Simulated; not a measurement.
# Ir3Y3, PBE: a self-consistent calculation at fixed positions

Program: an electronic-structure code (development build), plane waves with its own PAW datasets. The cell is a slab in vacuum. It was generated, and needn't be a real material.

## Input

Lengths are in Å, energies in eV and positions fractional. Keys for the starting density, mixing and convergence are left out.

```yaml
crystal:
  lattice:
    - [4.927626, 0.0, 0.0]
    - [0.01134, 3.486457, 0.0]
    - [0.0, 0.0, 21.918165]
  atoms:
    - { symbol: Ir, position: [0.735699, 0.000189, 0.38780619] }
    - { symbol: Ir, position: [0.261541, 0.013142, 0.4935571] }
    - { symbol: Ir, position: [0.742482, 0.008923, 0.61219381] }
    - { symbol: "Y", position: [0.242757, 0.487594, 0.39116015] }
    - { symbol: "Y", position: [0.752613, 0.473856, 0.49780974] }
    - { symbol: "Y", position: [0.269485, 0.52287, 0.6112117] }
kpoints:
  mp_grid: { grid: [4, 5, 1], shift: [0.0, 0.0, 0.0] }
magnetization:
  spin_polarized: false
scf:
  occupations: { method: fermi_dirac }
  lower_state_search: "off"
hamiltonian:
  pseudopotentials: { kind: paw }
  xc: pbe
efield:
  axis: 3
  dipole_correction: true
basis:
  ecutwfc: 420
```

## Result

- Free energy: -47353.2491 eV per cell, -7892.2082 eV per atom (its zero depends on the PAW datasets)
- Energy extrapolated to zero smearing: -47353.1847 eV per cell
- Valence electrons: 84
- k-points at the start of the run: 11
- Spin: not polarised

Electrons near each atom are the smooth valence density's integral over a sphere (radii in Å: Ir 1.40, Y 1.40). The spheres may overlap, only waves up to 11 Å⁻¹ are summed, and the values aren't ionic charges.

| Atom | Electrons |
|---|---|
| Ir 1 | 15.79 |
| Ir 2 | 15.90 |
| Ir 3 | 15.78 |
| Y 4 | 8.96 |
| Y 5 | 8.99 |
| Y 6 | 8.86 |

Long-wave Fourier components of the smooth valence density, as its integral over the cell times exp(-iG·r), in electrons:

| h k l | d, Å | Re | Im |
|---|---|---|---|
| 0 0 1 | 21.918 | -69.9 | -0.71 |
| 0 0 2 | 10.959 | 35.6 | 1.55 |
| 0 0 3 | 7.306 | 0.20 | -2.49 |
| 0 0 4 | 5.479 | -20.3 | 3.29 |
| 1 0 0 | 4.928 | -3.44 | 6.38 |
| 1 0 1 | 4.808 | 2.34 | -3.64 |
| 1 0 -1 | 4.808 | 3.24 | -2.78 |
| 1 0 2 | 4.494 | -0.25 | -3.79 |
| 1 0 -2 | 4.494 | -2.17 | -5.04 |
| 0 0 5 | 4.384 | 18.4 | -3.72 |
| 1 0 3 | 4.085 | -1.92 | 11.6 |
| 1 0 -3 | 4.085 | 1.05 | 12.6 |
| 1 0 4 | 3.664 | 3.25 | -15.6 |
| 1 0 -4 | 3.664 | -0.62 | -15.8 |

This state isn't known to be the ground state.
